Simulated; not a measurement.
# Te2Ni2Lu7, PBE: a self-consistent calculation at fixed positions

Program: an electronic-structure code (development build), plane waves with its own PAW datasets. The cell matches entry 4344165 of the Crystallography Open Database, at 1.031 times its volume per atom.

## Input

Lengths are in Å, energies in eV and positions fractional. Keys for the starting density, mixing and convergence are left out.

```yaml
crystal:
  lattice:
    - [-1.927846, 7.619662, 4.735898]
    - [3.855692, 0.0, 0.0]
    - [1.927846, 7.619662, -4.735898]
  atoms:
    - { symbol: Te, position: [0.3389, 0.3389, 0.6611] }
    - { symbol: Ni, position: [0.3048, 0.0684, 0.168] }
    - { symbol: Ni, position: [0.832, 0.0684, 0.6952] }
    - { symbol: Te, position: [0.7335, 0.2335, 0.2665] }
    - { symbol: Lu, position: [0.0855, 0.7312, 0.6231] }
    - { symbol: Lu, position: [0.3769, 0.7312, 0.9145] }
    - { symbol: Lu, position: [0.0, 0.0, 0.0] }
    - { symbol: Lu, position: [0.716, 0.5823, 0.5514] }
    - { symbol: Lu, position: [0.4486, 0.5823, 0.284] }
    - { symbol: Lu, position: [0.6907, 0.376, 0.9387] }
    - { symbol: Lu, position: [0.0613, 0.376, 0.3093] }
kpoints:
  mp_grid: { grid: [3, 5, 3], shift: [0.0, 0.5, 0.0] }
magnetization:
  spin_polarized: false
scf:
  occupations: { method: fermi_dirac }
  lower_state_search: "off"
hamiltonian:
  pseudopotentials: { kind: paw }
  xc: pbe
basis:
  ecutwfc: 420
```

## Result

- Free energy: -128773.5397 eV per cell, -11706.6854 eV per atom (its zero depends on the PAW datasets)
- Energy extrapolated to zero smearing: -128773.4017 eV per cell
- Valence electrons: 243
- k-points at the start of the run: 16
- Spin: not polarised

Electrons near each atom are the smooth valence density's integral over a sphere (radii in Å: Te 1.40, Ni 1.38, Lu 1.40). The spheres may overlap, only waves up to 11 Å⁻¹ are summed, and the values aren't ionic charges.

| Atom | Electrons |
|---|---|
| Te 1 | 14.29 |
| Ni 2 | 17.59 |
| Ni 3 | 17.59 |
| Te 4 | 14.27 |
| Lu 5 | 22.81 |
| Lu 6 | 22.81 |
| Lu 7 | 22.76 |
| Lu 8 | 22.84 |
| Lu 9 | 22.84 |
| Lu 10 | 22.87 |
| Lu 11 | 22.87 |

Long-wave Fourier components of the smooth valence density, as its integral over the cell times exp(-iG·r), in electrons:

| h k l | d, Å | Re | Im |
|---|---|---|---|
| 0 0 1 | 8.045 | 6.21 | -1.03 |
| 1 0 0 | 8.045 | 6.21 | 1.03 |
| 1 0 1 | 7.620 | -30.7 | 0.00 |
| 1 0 -1 | 4.736 | 5.27 | -19.5 |
| 1 0 2 | 4.477 | 2.57 | 0.92 |
| 2 0 1 | 4.477 | 2.57 | -0.92 |
| 0 0 2 | 4.022 | -9.03 | -9.84 |
| 2 0 0 | 4.022 | -9.03 | 9.84 |
| 2 0 2 | 3.810 | -3.18 | 0.00 |
| 0 1 1 | 3.738 | 8.71 | 0.00 |
| 1 -1 0 | 3.738 | 8.71 | 0.00 |
| 0 1 0 | 3.571 | -22.9 | -2.58 |
| 1 -1 -1 | 3.571 | -22.9 | -2.58 |
| 0 1 2 | 3.234 | 10.2 | 0.62 |

This state isn't known to be the ground state.
